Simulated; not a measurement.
# H2Ru2Zr2, a composed functional: a self-consistent calculation at fixed positions

Program: an electronic-structure code (development build), plane waves with its own PAW datasets. The cell is a known structure type with other elements put in, then strained and with its atoms displaced. It was generated, and needn't be a real material.

## Input

Lengths are in Å, energies in eV and positions fractional. Keys for the starting density, mixing and convergence are left out.

```yaml
crystal:
  lattice:
    - [3.510869, -0.057659, 0.018475]
    - [1.843738, -5.077385, 0.009528]
    - [-0.022294, 0.000229, -4.024273]
  atoms:
    - { symbol: H, position: [0.267933, 0.553079, 0.760224] }
    - { symbol: H, position: [0.758968, 0.474417, 0.276979] }
    - { symbol: Ru, position: [0.542316, 0.893204, 0.748768] }
    - { symbol: Ru, position: [0.45591, 0.057363, 0.262801] }
    - { symbol: Zr, position: [0.853122, 0.261614, 0.790431] }
    - { symbol: Zr, position: [0.102849, 0.742414, 0.317217] }
kpoints:
  mp_grid: { grid: [4, 2, 3], shift: [0, 0, 0] }
magnetization:
  spin_polarized: false
scf:
  occupations: { method: fermi_dirac }
hamiltonian:
  pseudopotentials: { kind: paw }
  xc: { preset: r2scan0, exx: 0.085 }
basis:
  ecutwfc: 500
```

## Result

The hybrid ran on the mesh above. Its free energy and density were then corrected to a 6×4×5 mesh, by adding the change that an r2SCAN run showed between the two meshes.

- Free energy: -20199.8824 eV per cell, -3366.6471 eV per atom (its zero depends on the PAW datasets)
- Valence electrons: 58
- k-points at the start of the run: 14
- Spin: not polarised

Electrons near each atom are the smooth valence density's integral over a sphere (radii in Å: H 0.66, Ru 1.40, Zr 1.40). The spheres may overlap, only waves up to 11 Å⁻¹ are summed, and the values aren't ionic charges.

| Atom | Electrons |
|---|---|
| H 1 | 0.67 |
| H 2 | 0.66 |
| Ru 3 | 16.34 |
| Ru 4 | 16.44 |
| Zr 5 | 10.26 |
| Zr 6 | 10.66 |

Long-wave Fourier components of the smooth valence density, as its integral over the cell times exp(-iG·r), in electrons:

| h k l | d, Å | Re | Im |
|---|---|---|---|
| 0 1 0 | 5.046 | 20.1 | 3.75 |
| 0 0 1 | 4.024 | -2.44 | 0.46 |
| 1 1 0 | 3.350 | -11.2 | -2.22 |
| 1 0 0 | 3.280 | -11.1 | 1.16 |
| 0 1 1 | 3.147 | 0.89 | -5.59 |
| 0 1 -1 | 3.146 | -2.34 | -2.26 |
| 1 1 -1 | 2.588 | -9.02 | -4.23 |
| 1 1 1 | 2.562 | 9.94 | -0.52 |
| 1 0 -1 | 2.555 | 9.28 | 3.05 |
| 1 0 1 | 2.530 | -9.44 | 1.31 |
| 0 2 0 | 2.523 | -0.28 | 2.65 |
| 1 2 0 | 2.471 | -18.6 | -4.20 |
| 1 -1 0 | 2.388 | -17.1 | 0.59 |
| 0 2 1 | 2.138 | -10.6 | -3.08 |

This state isn't known to be the ground state.
